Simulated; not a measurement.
# La, a composed functional: a self-consistent calculation at fixed positions

Program: an electronic-structure code (development build), plane waves with its own PAW datasets. The system is an isolated atom, molecule or cluster in a periodic box.

## Input

Lengths are in Å, energies in eV and positions fractional. Keys for the starting density, mixing and convergence are left out.

```yaml
crystal:
  lattice:
    - [10.146901, 0.0, 0.0]
    - [0.0, 10.146901, 0.0]
    - [0.0, 0.0, 10.146901]
  atoms:
    - { symbol: La, position: [0.5, 0.5, 0.5], spin: 1.0 }
kpoints:
  mp_grid: { grid: [1, 1, 1], shift: [0, 0, 0] }
magnetization:
  spin_polarized: true
scf:
  occupations: { method: gaussian, width: 0.0173 }
hamiltonian:
  pseudopotentials: { kind: paw }
  xc: { preset: r2scan0, exx: 0.35 }
basis:
  ecutwfc: 500
```

## Result

- Free energy: -6261.0066 eV per cell, -6261.0066 eV per atom (its zero depends on the PAW datasets)
- Valence electrons: 11
- k-points at the start of the run: 1
- Spin: collinear
- Total spin moment of the cell: about 3.0 μB

Electrons near each atom are the smooth valence density's integral over a sphere (radii in Å: La 1.40). The spheres may overlap, only waves up to 11 Å⁻¹ are summed, and the values aren't ionic charges. The spin moments are the program's own, from other spheres that don't overlap.

| Atom | Electrons | Spin moment, μB |
|---|---|---|
| La 1 | 8.23 | 2.95 |

Long-wave Fourier components of the smooth valence density, as its integral over the cell times exp(-iG·r), in electrons:

| h k l | d, Å | Re | Im |
|---|---|---|---|
| 0 0 1 | 10.147 | -9.78 | 0.00 |
| 0 1 0 | 10.147 | -9.78 | 0.00 |
| 1 0 0 | 10.147 | -9.78 | 0.00 |
| 0 1 1 | 7.175 | 8.78 | 0.00 |
| 0 1 -1 | 7.175 | 8.78 | 0.00 |
| 1 0 1 | 7.175 | 8.78 | 0.00 |
| 1 0 -1 | 7.175 | 8.78 | 0.00 |
| 1 1 0 | 7.175 | 8.78 | 0.00 |
| 1 -1 0 | 7.175 | 8.78 | 0.00 |
| 1 1 1 | 5.858 | -7.93 | 0.00 |
| 1 1 -1 | 5.858 | -7.93 | 0.00 |
| 1 -1 1 | 5.858 | -7.93 | 0.00 |
| 1 -1 -1 | 5.858 | -7.93 | 0.00 |
| 0 0 2 | 5.074 | 7.38 | 0.00 |

A later search on this cell and these settings reached a lower state, so the state above isn't the ground state.
